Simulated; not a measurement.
# Te4Er4F4, a composed functional: a self-consistent calculation at fixed positions

Program: an electronic-structure code (development build), plane waves with its own PAW datasets. The cell is a known structure type with other elements put in, at an estimated volume. It was generated, and needn't be a real material.

## Input

Lengths are in Å, energies in eV and positions fractional. Keys for the starting density, mixing and convergence are left out.

```yaml
crystal:
  lattice:
    - [10.12939, 0.0, 0.0]
    - [0.0, 6.452478, 0.0]
    - [0.0, 0.0, 4.169482]
  atoms:
    - { symbol: Te, position: [0.4216, 0.2332, 0.25] }
    - { symbol: Te, position: [0.5784, 0.7668, 0.75] }
    - { symbol: Te, position: [0.9216, 0.2668, 0.25] }
    - { symbol: Te, position: [0.0784, 0.7332, 0.75] }
    - { symbol: Er, position: [0.1647, 0.0328, 0.25] }
    - { symbol: Er, position: [0.8353, 0.9672, 0.75] }
    - { symbol: Er, position: [0.6647, 0.4672, 0.25] }
    - { symbol: Er, position: [0.3353, 0.5328, 0.75] }
    - { symbol: F, position: [0.469, 0.096, 0.75] }
    - { symbol: F, position: [0.531, 0.904, 0.25] }
    - { symbol: F, position: [0.969, 0.404, 0.75] }
    - { symbol: F, position: [0.031, 0.596, 0.25] }
kpoints:
  mp_grid: { grid: [2, 3, 4], shift: [0.5, 0.0, 0.5] }
magnetization:
  spin_polarized: false
scf:
  occupations: { method: methfessel_paxton, width: 0.0295 }
  lower_state_search: "off"
hamiltonian:
  pseudopotentials: { kind: paw }
  xc:
    exchange: { pbe: { weight: 1.0, kappa: 0.507, mu: 0.1393 } }
    correlation: lyp
basis:
  ecutwfc: 420
```

## Result

- Free energy: -78656.1509 eV per cell, -6554.6792 eV per atom (its zero depends on the PAW datasets)
- Energy extrapolated to zero smearing: -78656.1525 eV per cell
- Valence electrons: 180
- k-points at the start of the run: 4
- Spin: not polarised

Electrons near each atom are the smooth valence density's integral over a sphere (radii in Å: Te 1.40, Er 1.40, F 0.96). The spheres may overlap, only waves up to 11 Å⁻¹ are summed, and the values aren't ionic charges.

| Atom | Electrons |
|---|---|
| Te 1 | 14.27 |
| Te 2 | 14.27 |
| Te 3 | 14.27 |
| Te 4 | 14.27 |
| Er 5 | 20.10 |
| Er 6 | 20.10 |
| Er 7 | 20.10 |
| Er 8 | 20.10 |
| F 9 | 6.69 |
| F 10 | 6.69 |
| F 11 | 6.69 |
| F 12 | 6.69 |

Long-wave Fourier components of the smooth valence density, as its integral over the cell times exp(-iG·r), in electrons:

| h k l | d, Å | Re | Im |
|---|---|---|---|
| 1 1 0 | 5.442 | 11.9 | 0.00 |
| 1 -1 0 | 5.442 | 11.9 | 0.00 |
| 2 0 0 | 5.065 | 17.3 | 0.00 |
| 2 1 0 | 3.984 | 31.7 | 0.00 |
| 2 -1 0 | 3.984 | -31.7 | 0.00 |
| 0 1 1 | 3.502 | -42.4 | 0.00 |
| 0 1 -1 | 3.502 | 42.4 | 0.00 |
| 1 1 1 | 3.310 | -50.4 | 0.00 |
| 1 1 -1 | 3.310 | 50.4 | 0.00 |
| 1 -1 1 | 3.310 | -50.4 | 0.00 |
| 1 -1 -1 | 3.310 | 50.4 | 0.00 |
| 0 2 0 | 3.226 | 25.1 | 0.00 |
| 2 0 1 | 3.219 | -28.7 | 0.00 |
| 2 0 -1 | 3.219 | 28.7 | 0.00 |

This state isn't known to be the ground state.
